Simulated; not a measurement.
# Al2H8Na2, a composed functional: a self-consistent calculation at fixed positions

Program: an electronic-structure code (development build), plane waves with its own PAW datasets. The cell is strained, with displaced atoms. It was generated, and needn't be a real material.

## Input

Lengths are in Å, energies in eV and positions fractional. Keys for the starting density, mixing and convergence are left out.

```yaml
crystal:
  lattice:
    - [-0.073595, 5.008329, 0.034385]
    - [5.204849, -0.073595, -0.06493]
    - [2.638988, 2.428517, -5.767922]
  atoms:
    - { symbol: Al, position: [0.505468, 0.500215, 0.998867] }
    - { symbol: Al, position: [0.245599, 0.747434, 0.500808] }
    - { symbol: H, position: [0.308776, 0.911124, 0.640442] }
    - { symbol: H, position: [0.660462, 0.307524, 0.143063] }
    - { symbol: H, position: [0.043942, 0.445664, 0.638632] }
    - { symbol: H, position: [0.187342, 0.567231, 0.146737] }
    - { symbol: H, position: [0.437376, 0.344503, 0.842037] }
    - { symbol: H, position: [0.08702, 0.976251, 0.344315] }
    - { symbol: H, position: [0.704784, 0.798449, 0.856023] }
    - { symbol: H, position: [0.570633, 0.687987, 0.347716] }
    - { symbol: Na, position: [0.010092, 0.007449, 0.985333] }
    - { symbol: Na, position: [0.748281, 0.262054, 0.498585] }
kpoints:
  mp_grid: { grid: [4, 4, 3], shift: [0.5, 0.5, 0.5] }
magnetization:
  spin_polarized: false
scf:
  occupations: { method: fermi_dirac }
  lower_state_search: "off"
hamiltonian:
  pseudopotentials: { kind: paw }
  xc:
    exchange: { pbe: { weight: 1.0, kappa: 0.635, mu: 0.1284 } }
    correlation: lyp
basis:
  ecutwfc: 420
```

## Result

- Free energy: -4122.7706 eV per cell, -343.5642 eV per atom (its zero depends on the PAW datasets)
- Energy extrapolated to zero smearing: -4122.7706 eV per cell
- Valence electrons: 32
- k-points at the start of the run: 24
- Spin: not polarised

Electrons near each atom are the smooth valence density's integral over a sphere (radii in Å: Al 1.40, H 0.66, Na 1.40). The spheres may overlap, only waves up to 11 Å⁻¹ are summed, and the values aren't ionic charges.

| Atom | Electrons |
|---|---|
| Al 1 | 2.54 |
| Al 2 | 2.45 |
| H 3 | 0.70 |
| H 4 | 0.72 |
| H 5 | 0.71 |
| H 6 | 0.67 |
| H 7 | 0.68 |
| H 8 | 0.67 |
| H 9 | 0.72 |
| H 10 | 0.67 |
| Na 11 | 8.18 |
| Na 12 | 8.19 |

Long-wave Fourier components of the smooth valence density, as the integral over the cell of the density times exp(-iG·r), in electrons:

| h k l | d, Å | Re | Im |
|---|---|---|---|
| 0 0 1 | 5.751 | -0.05 | 0.59 |
| 0 1 1 | 4.785 | 5.83 | 5.79 |
| 0 1 0 | 4.696 | 4.61 | -5.66 |
| 1 0 0 | 4.613 | 5.35 | 5.00 |
| 1 0 1 | 4.569 | 5.55 | -5.21 |
| 1 -1 0 | 3.660 | 0.23 | -0.87 |
| 1 1 1 | 3.557 | -0.03 | 0.19 |
| 1 -1 -1 | 3.126 | 14.8 | -0.21 |
| 0 1 2 | 3.124 | 4.68 | -4.08 |
| 1 0 -1 | 3.063 | 4.92 | -5.95 |
| 1 -1 1 | 3.050 | 14.5 | 1.02 |
| 0 1 -1 | 3.050 | 5.58 | 4.33 |
| 1 1 2 | 3.036 | 14.5 | -0.01 |
| 1 0 2 | 3.025 | 4.83 | 5.91 |

This state isn't known to be the ground state.
